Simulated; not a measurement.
# Li4Zn2Sn2Se8, PBE: a self-consistent calculation at fixed positions

Program: an electronic-structure code (development build), plane waves with its own PAW datasets. The cell is strained, with displaced atoms. It was generated, and needn't be a real material.

## Input

Lengths are in Å, energies in eV and positions fractional. Keys for the starting density, mixing and convergence are left out.

```yaml
crystal:
  lattice:
    - [6.530302, -0.054023, 0.106051]
    - [-0.056815, 7.225316, 0.190772]
    - [0.124954, 0.225919, 8.364923]
  atoms:
    - { symbol: Li, position: [0.337121, 0.160646, 0.369107] }
    - { symbol: Li, position: [0.863404, 0.806657, 0.83229] }
    - { symbol: Li, position: [0.402285, 0.670685, 0.093231] }
    - { symbol: Li, position: [0.898041, 0.35307, 0.611464] }
    - { symbol: Zn, position: [0.376822, 0.694244, 0.593719] }
    - { symbol: Zn, position: [0.799029, 0.312925, 0.110484] }
    - { symbol: Sn, position: [0.886569, 0.826197, 0.37239] }
    - { symbol: Sn, position: [0.344426, 0.124304, 0.839424] }
    - { symbol: Se, position: [0.488128, 0.806042, 0.353893] }
    - { symbol: Se, position: [0.957296, 0.175992, 0.858349] }
    - { symbol: Se, position: [0.493777, 0.318563, 0.62383] }
    - { symbol: Se, position: [0.991409, 0.640279, 0.111002] }
    - { symbol: Se, position: [0.512971, 0.83263, 0.834817] }
    - { symbol: Se, position: [0.009416, 0.175898, 0.377068] }
    - { symbol: Se, position: [0.995934, 0.708269, 0.582852] }
    - { symbol: Se, position: [0.484755, 0.337419, 0.123653] }
kpoints:
  mp_grid: { grid: [3, 3, 2], shift: [0.0, 0.0, 0.5] }
magnetization:
  spin_polarized: false
scf:
  occupations: { method: fermi_dirac }
  lower_state_search: "off"
hamiltonian:
  pseudopotentials: { kind: paw }
  xc: pbe
basis:
  ecutwfc: 420
```

## Result

- Free energy: -63265.9169 eV per cell, -3954.1198 eV per atom (its zero depends on the PAW datasets)
- Energy extrapolated to zero smearing: -63265.9165 eV per cell
- Valence electrons: 192
- k-points at the start of the run: 9
- Spin: not polarised

Electrons near each atom are the smooth valence density's integral over a sphere (radii in Å: Li 1.40, Zn 1.40, Sn 1.40, Se 1.40). The spheres may overlap, only waves up to 11 Å⁻¹ are summed, and the values aren't ionic charges.

| Atom | Electrons |
|---|---|
| Li 1 | 3.05 |
| Li 2 | 2.88 |
| Li 3 | 2.82 |
| Li 4 | 2.81 |
| Zn 5 | 11.34 |
| Zn 6 | 11.47 |
| Sn 7 | 12.64 |
| Sn 8 | 12.32 |
| Se 9 | 15.16 |
| Se 10 | 15.04 |
| Se 11 | 15.07 |
| Se 12 | 14.95 |
| Se 13 | 15.20 |
| Se 14 | 15.06 |
| Se 15 | 15.60 |
| Se 16 | 15.24 |

Long-wave Fourier components of the smooth valence density, as the integral over the cell of the density times exp(-iG·r), in electrons:

| h k l | d, Å | Re | Im |
|---|---|---|---|
| 0 0 1 | 8.353 | -7.40 | 1.18 |
| 0 1 0 | 7.217 | 4.45 | 2.67 |
| 1 0 0 | 6.527 | -2.17 | 2.77 |
| 0 1 1 | 5.612 | -1.45 | -14.0 |
| 0 1 -1 | 5.321 | -7.60 | -35.3 |
| 1 0 1 | 5.224 | 9.60 | -7.79 |
| 1 0 -1 | 5.066 | -16.6 | 22.5 |
| 1 -1 0 | 4.883 | -0.17 | -3.57 |
| 1 1 0 | 4.800 | 3.61 | -2.79 |
| 1 1 1 | 4.272 | -0.98 | -10.5 |
| 1 -1 -1 | 4.239 | -10.2 | -3.68 |
| 1 -1 1 | 4.193 | -14.5 | -8.23 |
| 0 0 2 | 4.176 | -2.06 | 0.12 |
| 1 1 -1 | 4.059 | -9.59 | -2.44 |

This state isn't known to be the ground state.
